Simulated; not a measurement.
# Ag2Y2, a composed functional: a self-consistent calculation at fixed positions

Program: an electronic-structure code (development build), plane waves with its own PAW datasets. The cell is strained, with displaced atoms. It was generated, and needn't be a real material.

## Input

Lengths are in Å, energies in eV and positions fractional. Keys for the starting density, mixing and convergence are left out.

```yaml
crystal:
  lattice:
    - [3.525834, -0.005137, -3.746163]
    - [0.033882, 3.62965, 0.03902]
    - [3.465906, 0.072902, 3.686235]
  atoms:
    - { symbol: Ag, position: [0.948591, 0.954035, 0.002367] }
    - { symbol: Ag, position: [0.489317, 0.032696, 0.542385] }
    - { symbol: "Y", position: [0.032116, 0.561135, 0.490319] }
    - { symbol: "Y", position: [0.490932, 0.534259, 0.065776] }
kpoints:
  mp_grid: { grid: [4, 5, 4], shift: [0.0, 0.5, 0.5] }
magnetization:
  spin_polarized: false
scf:
  occupations: { method: fermi_dirac }
  lower_state_search: "off"
hamiltonian:
  pseudopotentials: { kind: paw }
  xc:
    exchange: { pbe: { weight: 1.0, kappa: 0.556, mu: 0.184 } }
    correlation: lda
basis:
  ecutwfc: 420
```

## Result

- Free energy: -22955.8860 eV per cell, -5738.9715 eV per atom (its zero depends on the PAW datasets)
- Energy extrapolated to zero smearing: -22955.8358 eV per cell
- Valence electrons: 60
- k-points at the start of the run: 40
- Spin: not polarised

Electrons near each atom are the smooth valence density's integral over a sphere (radii in Å: Ag 1.40, Y 1.40). The spheres may overlap, only waves up to 11 Å⁻¹ are summed, and the values aren't ionic charges.

| Atom | Electrons |
|---|---|
| Ag 1 | 18.20 |
| Ag 2 | 18.20 |
| Y 3 | 8.91 |
| Y 4 | 8.90 |

Long-wave Fourier components of the smooth valence density, as the integral over the cell of the density times exp(-iG·r), in electrons:

| h k l | d, Å | Re | Im |
|---|---|---|---|
| 1 0 0 | 5.135 | -0.97 | 2.00 |
| 0 0 1 | 5.049 | -0.10 | 0.29 |
| 1 0 -1 | 3.715 | 15.3 | 8.31 |
| 0 1 0 | 3.628 | 15.6 | 4.93 |
| 1 0 1 | 3.495 | 15.3 | 4.51 |
| 0 1 1 | 2.987 | 1.60 | 10.5 |
| 1 -1 0 | 2.964 | 0.35 | -2.57 |
| 1 1 0 | 2.962 | -1.39 | 11.0 |
| 0 1 -1 | 2.907 | -0.94 | -0.13 |
| 1 -1 -1 | 2.624 | 28.8 | 9.69 |
| 1 1 -1 | 2.568 | 27.5 | 6.42 |
| 2 0 0 | 2.567 | 28.0 | 6.96 |
| 1 1 1 | 2.542 | 26.4 | -2.57 |
| 0 0 2 | 2.524 | 27.3 | -8.44 |

This state isn't known to be the ground state.
